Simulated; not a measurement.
# Eu2C4, HSE06: a self-consistent calculation at fixed positions

Program: an electronic-structure code (development build), plane waves with its own PAW datasets. The cell matches entry 4324730 of the Crystallography Open Database, at 0.965 times its volume per atom.

## Input

Lengths are in Å, energies in eV and positions fractional. Keys for the starting density, mixing and convergence are left out.

```yaml
crystal:
  lattice:
    - [3.46260878, 2.17904215, 0.0]
    - [3.46260878, -2.17904215, 0.0]
    - [2.18312368, 0.0, -7.17726431]
  atoms:
    - { symbol: Eu, position: [0.18282, 0.81718, 0.75], spin: 7.0 }
    - { symbol: Eu, position: [0.81718, 0.18282, 0.25], spin: 7.0 }
    - { symbol: C, position: [0.4333, 0.1319, 0.9459], spin: 0.0 }
    - { symbol: C, position: [0.8681, 0.5667, 0.5541], spin: 0.0 }
    - { symbol: C, position: [0.5667, 0.8681, 0.0541], spin: 0.0 }
    - { symbol: C, position: [0.1319, 0.4333, 0.4459], spin: 0.0 }
kpoints:
  mp_grid: { grid: [2, 2, 1], shift: [0, 0, 0] }
magnetization:
  spin_polarized: true
scf:
  occupations: { method: cold, width: 0.0117 }
hamiltonian:
  pseudopotentials: { kind: paw }
  xc: hse06
basis:
  ecutwfc: 420
```

## Result

The hybrid ran on the mesh above. Its free energy and density were then corrected to a 5×5×3 mesh, by adding the change that a PBE run showed between the two meshes.

- Free energy: -18540.7250 eV per cell, -3090.1208 eV per atom (its zero depends on the PAW datasets)
- Valence electrons: 50
- k-points at the start of the run: 3
- Spin: collinear
- Total spin moment of the cell: about 14.4 μB

Electrons near each atom are the smooth valence density's integral over a sphere (radii in Å: Eu 1.40, C 1.06). The spheres may overlap, only waves up to 11 Å⁻¹ are summed, and the values aren't ionic charges. The spin moments are the program's own, from other spheres that don't overlap.

| Atom | Electrons | Spin moment, μB |
|---|---|---|
| Eu 1 | 14.80 | 6.74 |
| Eu 2 | 14.80 | 6.74 |
| C 3 | 4.44 | -0.01 |
| C 4 | 4.44 | -0.01 |
| C 5 | 4.44 | -0.01 |
| C 6 | 4.44 | -0.01 |

Long-wave Fourier components of the smooth valence density, as its integral over the cell times exp(-iG·r), in electrons:

| h k l | d, Å | Re | Im |
|---|---|---|---|
| 0 1 0 | 3.641 | 7.81 | 0.00 |
| 1 0 0 | 3.641 | 7.81 | 0.00 |
| 0 0 2 | 3.589 | -13.8 | 0.00 |
| 0 1 1 | 3.479 | -11.2 | 0.00 |
| 1 0 1 | 3.479 | 11.2 | 0.00 |
| 1 1 0 | 3.313 | 11.4 | 0.00 |
| 0 1 -1 | 3.056 | 25.0 | 0.00 |
| 1 0 -1 | 3.056 | -25.0 | 0.00 |
| 1 1 2 | 2.889 | -28.1 | 0.00 |
| 0 1 2 | 2.788 | -4.99 | 0.00 |
| 1 0 2 | 2.788 | -4.99 | 0.00 |
| 0 1 -2 | 2.373 | -9.63 | 0.00 |
| 1 0 -2 | 2.373 | -9.63 | 0.00 |
| 1 -1 0 | 2.179 | -10.9 | 0.00 |

This state isn't known to be the ground state.
